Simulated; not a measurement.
# Ni3TaW, r2SCAN: a self-consistent calculation at fixed positions

Program: an electronic-structure code (development build), plane waves with its own PAW datasets. The cell is a crystal's, with a point defect. It was generated, and needn't be a real material.

## Input

Lengths are in Å, energies in eV and positions fractional. Keys for the starting density, mixing and convergence are left out.

```yaml
crystal:
  lattice:
    - [0.003109, 0.00731, 3.706268]
    - [2.982559, -2.996586, 1.849746]
    - [2.991131, 3.008266, -1.844733]
  atoms:
    - { symbol: Ni, position: [0.432104, 0.820129, 0.612813] }
    - { symbol: Ta, position: [0.1807, 0.416573, 0.790726] }
    - { symbol: Ni, position: [0.621205, 0.173848, 0.408511] }
    - { symbol: Ni, position: [0.762821, 0.574607, 0.20051] }
    - { symbol: W, position: [0.997372, 0.984516, 0.994859] }
kpoints:
  mp_grid: { grid: [6, 4, 4], shift: [0.5, 0.5, 0.5] }
magnetization:
  spin_polarized: false
scf:
  occupations: { method: fermi_dirac }
  lower_state_search: "off"
hamiltonian:
  pseudopotentials: { kind: paw }
  xc: r2scan
basis:
  ecutwfc: 500
```

## Result

- Free energy: -37876.8758 eV per cell, -7575.3752 eV per atom (its zero depends on the PAW datasets)
- Energy extrapolated to zero smearing: -37876.7860 eV per cell
- Valence electrons: 81
- k-points at the start of the run: 48
- Spin: not polarised

Electrons near each atom are the smooth valence density's integral over a sphere (radii in Å: Ni 1.38, Ta 1.40, W 1.40). The spheres may overlap, only waves up to 11 Å⁻¹ are summed, and the values aren't ionic charges.

| Atom | Electrons |
|---|---|
| Ni 1 | 18.08 |
| Ta 2 | 11.51 |
| Ni 3 | 17.95 |
| Ni 4 | 17.99 |
| W 5 | 12.69 |

Long-wave Fourier components of the smooth valence density, as its integral over the cell times exp(-iG·r), in electrons:

| h k l | d, Å | Re | Im |
|---|---|---|---|
| 0 0 1 | 4.246 | -7.79 | -4.02 |
| 0 1 0 | 4.229 | 2.01 | 3.69 |
| 1 0 0 | 3.160 | -11.0 | 11.6 |
| 1 1 0 | 3.152 | -1.57 | -7.59 |
| 1 1 -1 | 3.149 | -0.26 | -1.84 |
| 1 0 -1 | 3.147 | -1.36 | -0.20 |
| 0 1 -1 | 3.006 | -1.97 | -4.18 |
| 0 1 1 | 2.987 | -13.2 | 9.31 |
| 1 0 1 | 2.181 | 41.2 | -1.69 |
| 1 -1 0 | 2.175 | -9.99 | -3.09 |
| 1 1 1 | 2.175 | 1.19 | -1.67 |
| 1 1 -2 | 2.172 | 41.0 | 3.83 |
| 1 2 -1 | 2.169 | -18.8 | 9.03 |
| 1 0 -2 | 2.168 | 0.77 | -6.63 |

This state isn't known to be the ground state.
